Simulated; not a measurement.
# Ge2CdTe4, PBE: a self-consistent calculation at fixed positions

Program: an electronic-structure code (development build), plane waves with its own PAW datasets. The cell is a known structure type with other elements put in, then strained and with its atoms displaced. It was generated, and needn't be a real material.

## Input

Lengths are in Å, energies in eV and positions fractional. Keys for the starting density, mixing and convergence are left out.

```yaml
crystal:
  lattice:
    - [-0.009822, 6.027922, 0.006607]
    - [6.194357, -0.009822, -0.032865]
    - [3.125121, 3.002445, -6.119481]
  atoms:
    - { symbol: Ge, position: [0.467721, 0.54531, 0.991234] }
    - { symbol: Ge, position: [0.734776, 0.269861, 0.484008] }
    - { symbol: Cd, position: [0.996267, 0.006151, 0.996725] }
    - { symbol: Te, position: [0.306543, 0.377491, 0.770696] }
    - { symbol: Te, position: [0.620834, 0.124681, 0.241359] }
    - { symbol: Te, position: [0.854603, 0.878245, 0.72321] }
    - { symbol: Te, position: [0.11706, 0.644271, 0.258941] }
kpoints:
  mp_grid: { grid: [4, 3, 3], shift: [0.5, 0.0, 0.5] }
magnetization:
  spin_polarized: false
scf:
  occupations: { method: fermi_dirac }
  lower_state_search: "off"
hamiltonian:
  pseudopotentials: { kind: paw }
  xc: pbe
basis:
  ecutwfc: 420
```

## Result

- Free energy: -44763.0543 eV per cell, -6394.7220 eV per atom (its zero depends on the PAW datasets)
- Energy extrapolated to zero smearing: -44762.9638 eV per cell
- Valence electrons: 112
- k-points at the start of the run: 18
- Spin: not polarised

Electrons near each atom are the smooth valence density's integral over a sphere (radii in Å: Ge 1.40, Cd 1.40, Te 1.40). The spheres may overlap, only waves up to 11 Å⁻¹ are summed, and the values aren't ionic charges.

| Atom | Electrons |
|---|---|
| Ge 1 | 12.86 |
| Ge 2 | 12.79 |
| Cd 3 | 19.08 |
| Te 4 | 14.21 |
| Te 5 | 14.15 |
| Te 6 | 14.17 |
| Te 7 | 14.22 |

Long-wave Fourier components of the smooth valence density, as its integral over the cell times exp(-iG·r), in electrons:

| h k l | d, Å | Re | Im |
|---|---|---|---|
| 0 0 1 | 6.106 | 17.3 | -0.45 |
| 0 1 1 | 5.548 | 5.18 | 9.45 |
| 0 1 0 | 5.500 | 5.49 | -8.31 |
| 1 0 0 | 5.410 | 7.99 | 8.27 |
| 1 0 1 | 5.401 | 7.21 | -13.4 |
| 1 -1 0 | 4.327 | 13.9 | 8.44 |
| 1 1 1 | 4.313 | 16.9 | -8.23 |
| 1 -1 -1 | 3.545 | 42.5 | -34.6 |
| 1 1 2 | 3.533 | 41.3 | -38.9 |
| 1 -1 1 | 3.515 | 24.9 | 51.3 |
| 1 1 0 | 3.513 | 30.6 | 40.2 |
| 0 1 2 | 3.419 | 6.95 | -14.9 |
| 0 1 -1 | 3.385 | 4.71 | 10.4 |
| 1 0 -1 | 3.377 | 0.29 | -15.9 |

This state isn't known to be the ground state.
